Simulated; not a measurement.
# Ba3Ge2Al2, a composed functional: a self-consistent calculation at fixed positions

Program: an electronic-structure code (development build), plane waves with its own PAW datasets. The cell is a known structure type with other elements put in, at an estimated volume. It was generated, and needn't be a real material.

## Input

Lengths are in Å, energies in eV and positions fractional. Keys for the starting density, mixing and convergence are left out.

```yaml
crystal:
  lattice:
    - [0.0, 0.0, 5.083975]
    - [4.206461, 0.0, 0.0]
    - [2.103231, 9.790728, -2.541987]
  atoms:
    - { symbol: Ba, position: [0.0, 0.5, 0.0] }
    - { symbol: Ge, position: [0.3665, 0.6335, 0.733] }
    - { symbol: Ge, position: [0.6335, 0.3665, 0.267] }
    - { symbol: Al, position: [0.4357, 0.0643, 0.8714] }
    - { symbol: Al, position: [0.5643, 0.9357, 0.1286] }
    - { symbol: Ba, position: [0.185, 0.815, 0.37] }
    - { symbol: Ba, position: [0.815, 0.185, 0.63] }
kpoints:
  mp_grid: { grid: [4, 5, 2], shift: [0.0, 0.5, 0.5] }
magnetization:
  spin_polarized: false
scf:
  occupations: { method: fermi_dirac, width: 0.1184 }
  lower_state_search: "off"
hamiltonian:
  pseudopotentials: { kind: paw }
  xc: { exchange: r2scan, correlation: pbesol }
basis:
  ecutwfc: 500
```

## Result

- Free energy: -27629.6160 eV per cell, -3947.0880 eV per atom (its zero depends on the PAW datasets)
- Energy extrapolated to zero smearing: -27629.5617 eV per cell
- Valence electrons: 64
- k-points at the start of the run: 20
- Spin: not polarised

Electrons near each atom are the smooth valence density's integral over a sphere (radii in Å: Ba 1.40, Ge 1.40, Al 1.40). The spheres may overlap, only waves up to 11 Å⁻¹ are summed, and the values aren't ionic charges.

| Atom | Electrons |
|---|---|
| Ba 1 | 7.40 |
| Ge 2 | 13.06 |
| Ge 3 | 13.06 |
| Al 4 | 2.20 |
| Al 5 | 2.20 |
| Ba 6 | 7.35 |
| Ba 7 | 7.35 |

Long-wave Fourier components of the smooth valence density, as its integral over the cell times exp(-iG·r), in electrons:

| h k l | d, Å | Re | Im |
|---|---|---|---|
| 0 0 1 | 9.791 | -2.43 | 0.00 |
| 1 0 -1 | 4.921 | -7.92 | 0.00 |
| 1 0 0 | 4.921 | -7.93 | 0.00 |
| 0 0 2 | 4.895 | -18.3 | 0.00 |
| 0 1 0 | 4.113 | -14.0 | 0.00 |
| 0 1 1 | 4.113 | -14.0 | 0.00 |
| 1 0 1 | 4.011 | 12.9 | 0.00 |
| 1 0 -2 | 4.011 | 12.9 | 0.00 |
| 0 1 2 | 3.536 | 5.47 | 0.00 |
| 0 1 -1 | 3.536 | 5.48 | 0.00 |
| 0 0 3 | 3.264 | 15.8 | 0.00 |
| 1 1 0 | 3.241 | 23.0 | 0.00 |
| 1 -1 -1 | 3.241 | 23.0 | 0.00 |
| 1 0 2 | 3.103 | 20.3 | 0.00 |

This state isn't known to be the ground state.
